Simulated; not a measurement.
# Cd3HgP6Br2, a composed functional: a self-consistent calculation at fixed positions

Program: an electronic-structure code (development build), plane waves with its own PAW datasets. The cell is a crystal's, with a point defect. It was generated, and needn't be a real material.

## Input

Lengths are in Å, energies in eV and positions fractional. Keys for the starting density, mixing and convergence are left out.

```yaml
crystal:
  lattice:
    - [4.042747, 4.547499, 0.000676]
    - [4.050049, -4.553988, 0.001231]
    - [1.347984, -0.00063, -7.42668]
  atoms:
    - { symbol: Cd, position: [0.163141, 0.86649, 0.014964] }
    - { symbol: Cd, position: [0.862041, 0.142302, 0.47] }
    - { symbol: Hg, position: [0.657555, 0.331189, 0.940072] }
    - { symbol: Cd, position: [0.370422, 0.671381, 0.418145] }
    - { symbol: P, position: [0.17967, 0.086778, 0.674718] }
    - { symbol: P, position: [0.092817, 0.151753, 0.195223] }
    - { symbol: P, position: [0.018324, 0.465999, 0.999421] }
    - { symbol: P, position: [0.476383, 0.048461, 0.501739] }
    - { symbol: P, position: [0.38874, 0.318762, 0.213626] }
    - { symbol: P, position: [0.332966, 0.426714, 0.709785] }
    - { symbol: Br, position: [0.629623, 0.87088, 0.935619] }
    - { symbol: Br, position: [0.873251, 0.586052, 0.465138] }
kpoints:
  mp_grid: { grid: [3, 3, 3], shift: [0.0, 0.0, 0.0] }
magnetization:
  spin_polarized: false
scf:
  occupations: { method: tetrahedron }
  lower_state_search: "off"
hamiltonian:
  pseudopotentials: { kind: paw }
  xc: { exchange: { rpw86: 0.7, rpbe: 0.3 }, correlation: pbe }
basis:
  ecutwfc: 420
```

## Result

- Free energy: -48957.6041 eV per cell, -4079.8003 eV per atom (its zero depends on the PAW datasets)
- Valence electrons: 124
- k-points at the start of the run: 14
- Spin: not polarised

Electrons near each atom are the smooth valence density's integral over a sphere (radii in Å: Cd 1.40, Hg 1.40, P 1.39, Br 1.40). The spheres may overlap, only waves up to 11 Å⁻¹ are summed, and the values aren't ionic charges.

| Atom | Electrons |
|---|---|
| Cd 1 | 18.82 |
| Cd 2 | 18.98 |
| Hg 3 | 18.69 |
| Cd 4 | 18.77 |
| P 5 | 4.72 |
| P 6 | 5.06 |
| P 7 | 4.46 |
| P 8 | 4.71 |
| P 9 | 4.77 |
| P 10 | 4.41 |
| Br 11 | 6.06 |
| Br 12 | 6.08 |

Long-wave Fourier components of the smooth valence density, as its integral over the cell times exp(-iG·r), in electrons:

| h k l | d, Å | Re | Im |
|---|---|---|---|
| 0 0 1 | 7.427 | 0.20 | -6.64 |
| 0 1 0 | 5.998 | 5.42 | -5.55 |
| 1 0 0 | 5.988 | -1.03 | -4.22 |
| 0 1 1 | 5.006 | 8.91 | -0.77 |
| 1 0 1 | 5.001 | -9.22 | -5.68 |
| 1 -1 0 | 4.551 | -15.9 | 1.39 |
| 0 1 -1 | 4.387 | -6.60 | 0.43 |
| 1 0 -1 | 4.383 | 8.50 | 0.28 |
| 1 1 0 | 3.982 | 46.5 | -7.33 |
| 1 -1 1 | 3.881 | 7.92 | -44.1 |
| 1 -1 -1 | 3.880 | -13.5 | -45.1 |
| 1 1 1 | 3.803 | -2.34 | -3.85 |
| 0 0 2 | 3.713 | 50.7 | 24.1 |
| 0 1 2 | 3.366 | 6.36 | -4.54 |

This state isn't known to be the ground state.
